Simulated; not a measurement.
# I3BiSi, r2SCAN with spin-orbit coupling: a self-consistent calculation at fixed positions

Program: an electronic-structure code (development build), plane waves with its own PAW datasets. The cell is a known structure type with other elements put in, at an estimated volume. It was generated, and needn't be a real material.

## Input

Lengths are in Å, energies in eV and positions fractional. Keys for the starting density, mixing and convergence are left out.

```yaml
crystal:
  lattice:
    - [4.006488, 2.313143, 3.390526]
    - [-4.006488, 2.313143, 3.390526]
    - [0.0, -4.626295, 3.390526]
  atoms:
    - { symbol: I, position: [0.50693, 0.99874, 0.50693] }
    - { symbol: I, position: [0.50693, 0.50693, 0.99874] }
    - { symbol: I, position: [0.99874, 0.50693, 0.50693] }
    - { symbol: Bi, position: [0.01, 0.01, 0.01] }
    - { symbol: Si, position: [0.53943, 0.53943, 0.53943] }
kpoints:
  mp_grid: { grid: [3, 3, 3], shift: [0.0, 0.0, 0.0] }
magnetization:
  noncollinear: true
  spin_orbit: true
scf:
  occupations: { method: gaussian, width: 0.1911 }
hamiltonian:
  pseudopotentials: { kind: paw_fr }
  xc: r2scan
basis:
  ecutwfc: 500
```

## Result

- Free energy: -35564.2546 eV per cell, -7112.8509 eV per atom (its zero depends on the PAW datasets)
- Energy extrapolated to zero smearing: -35564.2546 eV per cell
- Valence electrons: 70
- k-points at the start of the run: 6
- Spin: spinor wavefunctions, with every site's spin moment under 0.01 μB

Electrons near each atom are the smooth valence density's integral over a sphere (radii in Å: I 1.40, Bi 1.40, Si 1.40). The spheres may overlap, only waves up to 11 Å⁻¹ are summed, and the values aren't ionic charges.

| Atom | Electrons |
|---|---|
| I 1 | 15.09 |
| I 2 | 15.09 |
| I 3 | 15.09 |
| Bi 4 | 12.66 |
| Si 5 | 3.03 |

Long-wave Fourier components of the smooth valence density, as its integral over the cell times exp(-iG·r), in electrons:

| h k l | d, Å | Re | Im |
|---|---|---|---|
| 0 0 1 | 5.732 | -4.95 | 1.26 |
| 0 1 0 | 5.732 | -4.95 | 1.26 |
| 1 0 0 | 5.732 | -4.95 | 1.26 |
| 0 1 1 | 4.102 | -0.83 | -2.35 |
| 1 1 0 | 4.102 | -0.83 | -2.35 |
| 1 0 1 | 4.102 | -0.83 | -2.35 |
| 0 1 -1 | 4.006 | -0.53 | 0.00 |
| 1 0 -1 | 4.006 | -0.53 | 0.00 |
| 1 -1 0 | 4.006 | -0.53 | 0.00 |
| 1 1 1 | 3.390 | 41.0 | -3.41 |
| 1 1 -1 | 3.284 | 39.9 | -1.10 |
| 1 -1 1 | 3.284 | 39.9 | -1.10 |
| 1 -1 -1 | 3.284 | 39.9 | 1.10 |
| 0 0 2 | 2.866 | 37.3 | -2.83 |

This state isn't known to be the ground state.
